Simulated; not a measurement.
# SnRb2I6, PBE: a self-consistent calculation at fixed positions

Program: an electronic-structure code (development build), plane waves with its own PAW datasets. The cell is strained, with displaced atoms. It was generated, and needn't be a real material.

## Input

Lengths are in Å, energies in eV and positions fractional. Keys for the starting density, mixing and convergence are left out.

```yaml
crystal:
  lattice:
    - [-0.046193, 5.814394, 5.671359]
    - [5.911152, -0.071746, 5.696912]
    - [5.851762, 5.780558, -0.012356]
  atoms:
    - { symbol: Sn, position: [0.958667, 0.004646, 0.984949] }
    - { symbol: Rb, position: [0.234545, 0.280463, 0.232155] }
    - { symbol: Rb, position: [0.761816, 0.749282, 0.726159] }
    - { symbol: I, position: [0.773948, 0.249642, 0.261855] }
    - { symbol: I, position: [0.202614, 0.776936, 0.287557] }
    - { symbol: I, position: [0.240096, 0.738044, 0.762182] }
    - { symbol: I, position: [0.745332, 0.28304, 0.712066] }
    - { symbol: I, position: [0.207969, 0.267562, 0.762723] }
    - { symbol: I, position: [0.731652, 0.769581, 0.270302] }
kpoints:
  mp_grid: { grid: [3, 3, 3], shift: [0.0, 0.5, 0.5] }
magnetization:
  spin_polarized: false
scf:
  occupations: { method: fermi_dirac }
  lower_state_search: "off"
hamiltonian:
  pseudopotentials: { kind: paw }
  xc: pbe
basis:
  ecutwfc: 420
```

## Result

- Free energy: -57643.4413 eV per cell, -6404.8268 eV per atom (its zero depends on the PAW datasets)
- Energy extrapolated to zero smearing: -57643.3971 eV per cell
- Valence electrons: 134
- k-points at the start of the run: 14
- Spin: not polarised

Electrons near each atom are the smooth valence density's integral over a sphere (radii in Å: Sn 1.40, Rb 1.40, I 1.40). The spheres may overlap, only waves up to 11 Å⁻¹ are summed, and the values aren't ionic charges.

| Atom | Electrons |
|---|---|
| Sn 1 | 12.08 |
| Rb 2 | 7.42 |
| Rb 3 | 7.43 |
| I 4 | 15.07 |
| I 5 | 15.07 |
| I 6 | 15.07 |
| I 7 | 15.08 |
| I 8 | 15.07 |
| I 9 | 15.12 |

Long-wave Fourier components of the smooth valence density, as the integral over the cell of the density times exp(-iG·r), in electrons:

| h k l | d, Å | Re | Im |
|---|---|---|---|
| 0 1 0 | 6.765 | 9.26 | -0.22 |
| 1 0 0 | 6.725 | 22.5 | 3.97 |
| 0 0 1 | 6.676 | 4.00 | 1.06 |
| 1 1 1 | 6.656 | 8.31 | 3.92 |
| 0 1 1 | 5.904 | 25.1 | -10.4 |
| 1 0 1 | 5.832 | 26.2 | -3.66 |
| 1 1 0 | 5.690 | 26.1 | 0.81 |
| 1 -1 0 | 4.187 | -4.16 | 5.06 |
| 1 1 2 | 4.112 | -3.82 | 7.34 |
| 1 2 1 | 4.101 | -4.34 | 1.91 |
| 1 0 -1 | 4.093 | -5.06 | -4.00 |
| 0 1 -1 | 4.086 | -3.45 | 4.03 |
| 2 1 1 | 4.060 | -5.61 | -4.23 |
| 0 2 1 | 3.566 | 18.1 | -1.80 |

This state isn't known to be the ground state.
